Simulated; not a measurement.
# Au4Sn4Na4B, PBE: a self-consistent calculation at fixed positions

Program: an electronic-structure code (development build), plane waves with its own PAW datasets. The cell is a crystal's, with a point defect. It was generated, and needn't be a real material.

## Input

Lengths are in Å, energies in eV and positions fractional. Keys for the starting density, mixing and convergence are left out.

```yaml
crystal:
  lattice:
    - [7.51627, -0.003203, 0.019937]
    - [-0.003465, 8.166113, -0.022092]
    - [0.012081, -0.012374, 4.594408]
  atoms:
    - { symbol: Au, position: [0.208007, 0.375891, 0.264169] }
    - { symbol: Au, position: [0.79628, 0.62881, 0.751248] }
    - { symbol: Au, position: [0.711521, 0.132597, 0.249989] }
    - { symbol: Au, position: [0.28687, 0.868939, 0.762291] }
    - { symbol: Sn, position: [0.343066, 0.067879, 0.255921] }
    - { symbol: Sn, position: [0.653137, 0.938421, 0.753055] }
    - { symbol: Sn, position: [0.84821, 0.444466, 0.257683] }
    - { symbol: Sn, position: [0.149353, 0.561072, 0.763759] }
    - { symbol: Na, position: [0.477367, 0.679568, 0.248416] }
    - { symbol: Na, position: [0.514406, 0.339957, 0.726461] }
    - { symbol: Na, position: [0.983423, 0.832626, 0.241477] }
    - { symbol: Na, position: [0.006326, 0.152351, 0.757525] }
    - { symbol: B, position: [0.089868, 0.097512, 0.263491] }
kpoints:
  mp_grid: { grid: [3, 3, 4], shift: [0.5, 0.0, 0.5] }
magnetization:
  spin_polarized: false
scf:
  occupations: { method: fermi_dirac }
  lower_state_search: "off"
hamiltonian:
  pseudopotentials: { kind: paw }
  xc: pbe
basis:
  ecutwfc: 420
```

## Result

- Free energy: -82795.6504 eV per cell, -6368.8962 eV per atom (its zero depends on the PAW datasets)
- Energy extrapolated to zero smearing: -82795.5738 eV per cell
- Valence electrons: 171
- k-points at the start of the run: 18
- Spin: not polarised

Electrons near each atom are the smooth valence density's integral over a sphere (radii in Å: Au 1.40, Sn 1.40, Na 1.40, B 1.15). The spheres may overlap, only waves up to 11 Å⁻¹ are summed, and the values aren't ionic charges.

| Atom | Electrons |
|---|---|
| Au 1 | 17.94 |
| Au 2 | 17.92 |
| Au 3 | 17.86 |
| Au 4 | 17.88 |
| Sn 5 | 12.60 |
| Sn 6 | 12.25 |
| Sn 7 | 12.28 |
| Sn 8 | 12.29 |
| Na 9 | 8.28 |
| Na 10 | 8.27 |
| Na 11 | 8.40 |
| Na 12 | 8.43 |
| B 13 | 2.76 |

Long-wave Fourier components of the smooth valence density, as its integral over the cell times exp(-iG·r), in electrons:

| h k l | d, Å | Re | Im |
|---|---|---|---|
| 0 1 0 | 8.166 | 1.93 | -0.41 |
| 1 0 0 | 7.516 | 4.33 | -1.54 |
| 1 -1 0 | 5.532 | -18.2 | -0.39 |
| 1 1 0 | 5.528 | -18.1 | -0.94 |
| 0 0 1 | 4.594 | -0.31 | -2.30 |
| 0 2 0 | 4.083 | 12.5 | -2.57 |
| 0 1 -1 | 4.013 | 34.5 | 4.82 |
| 0 1 1 | 3.995 | -30.6 | 2.49 |
| 1 0 1 | 3.929 | -0.30 | -1.47 |
| 1 0 -1 | 3.911 | 3.05 | 0.76 |
| 2 0 0 | 3.758 | -32.3 | 0.07 |
| 1 -2 0 | 3.589 | -24.0 | 2.89 |
| 1 2 0 | 3.587 | 30.8 | -3.94 |
| 1 -1 1 | 3.548 | 7.44 | -0.58 |

This state isn't known to be the ground state.
